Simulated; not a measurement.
# Ge2Ni2Yb, r2SCAN: a self-consistent calculation at fixed positions

Program: an electronic-structure code (development build), plane waves with its own PAW datasets. The cell is a known structure type with other elements put in, at an estimated volume. It was generated, and needn't be a real material.

## Input

Lengths are in Å, energies in eV and positions fractional. Keys for the starting density, mixing and convergence are left out.

```yaml
crystal:
  lattice:
    - [0.0, 4.06931888, 0.0]
    - [4.06931888, 0.0, 0.0]
    - [2.03465894, 2.03465894, -4.72623823]
  atoms:
    - { symbol: Ge, position: [0.375, 0.375, 0.25] }
    - { symbol: Ge, position: [0.625, 0.625, 0.75] }
    - { symbol: Ni, position: [0.75, 0.25, 0.5] }
    - { symbol: Ni, position: [0.25, 0.75, 0.5] }
    - { symbol: Yb, position: [0.0, 0.0, 0.0] }
kpoints:
  mp_grid: { grid: [5, 5, 4], shift: [0.0, 0.0, 0.5] }
magnetization:
  spin_polarized: false
scf:
  occupations: { method: fermi_dirac }
  lower_state_search: standard
hamiltonian:
  pseudopotentials: { kind: paw }
  xc: r2scan
basis:
  ecutwfc: 500
```

## Result

- Free energy: -34105.3370 eV per cell, -6821.0674 eV per atom (its zero depends on the PAW datasets)
- Energy extrapolated to zero smearing: -34105.2440 eV per cell
- Valence electrons: 88
- k-points at the start of the run: 30
- Spin: not polarised

Electrons near each atom are the smooth valence density's integral over a sphere (radii in Å: Ge 1.40, Ni 1.38, Yb 1.40). The spheres may overlap, only waves up to 11 Å⁻¹ are summed, and the values aren't ionic charges.

| Atom | Electrons |
|---|---|
| Ge 1 | 13.36 |
| Ge 2 | 13.36 |
| Ni 3 | 17.82 |
| Ni 4 | 17.82 |
| Yb 5 | 22.11 |

Long-wave Fourier components of the smooth valence density, as its integral over the cell times exp(-iG·r), in electrons:

| h k l | d, Å | Re | Im |
|---|---|---|---|
| 0 0 1 | 4.726 | -11.8 | 0.00 |
| 0 1 0 | 3.738 | 3.06 | 0.00 |
| 0 1 1 | 3.738 | 3.06 | 0.00 |
| 1 0 0 | 3.738 | 3.06 | 0.00 |
| 1 0 1 | 3.738 | 3.06 | 0.00 |
| 1 1 1 | 2.877 | 8.13 | 0.00 |
| 1 -1 0 | 2.877 | 8.13 | 0.00 |
| 0 1 2 | 2.491 | 26.7 | 0.00 |
| 0 1 -1 | 2.491 | 26.7 | 0.00 |
| 1 0 2 | 2.491 | 26.7 | 0.00 |
| 1 0 -1 | 2.491 | 26.7 | 0.00 |
| 1 1 0 | 2.458 | 38.8 | 0.00 |
| 1 1 2 | 2.458 | 38.8 | 0.00 |
| 1 -1 1 | 2.458 | 38.8 | 0.00 |

This state isn't known to be the ground state.
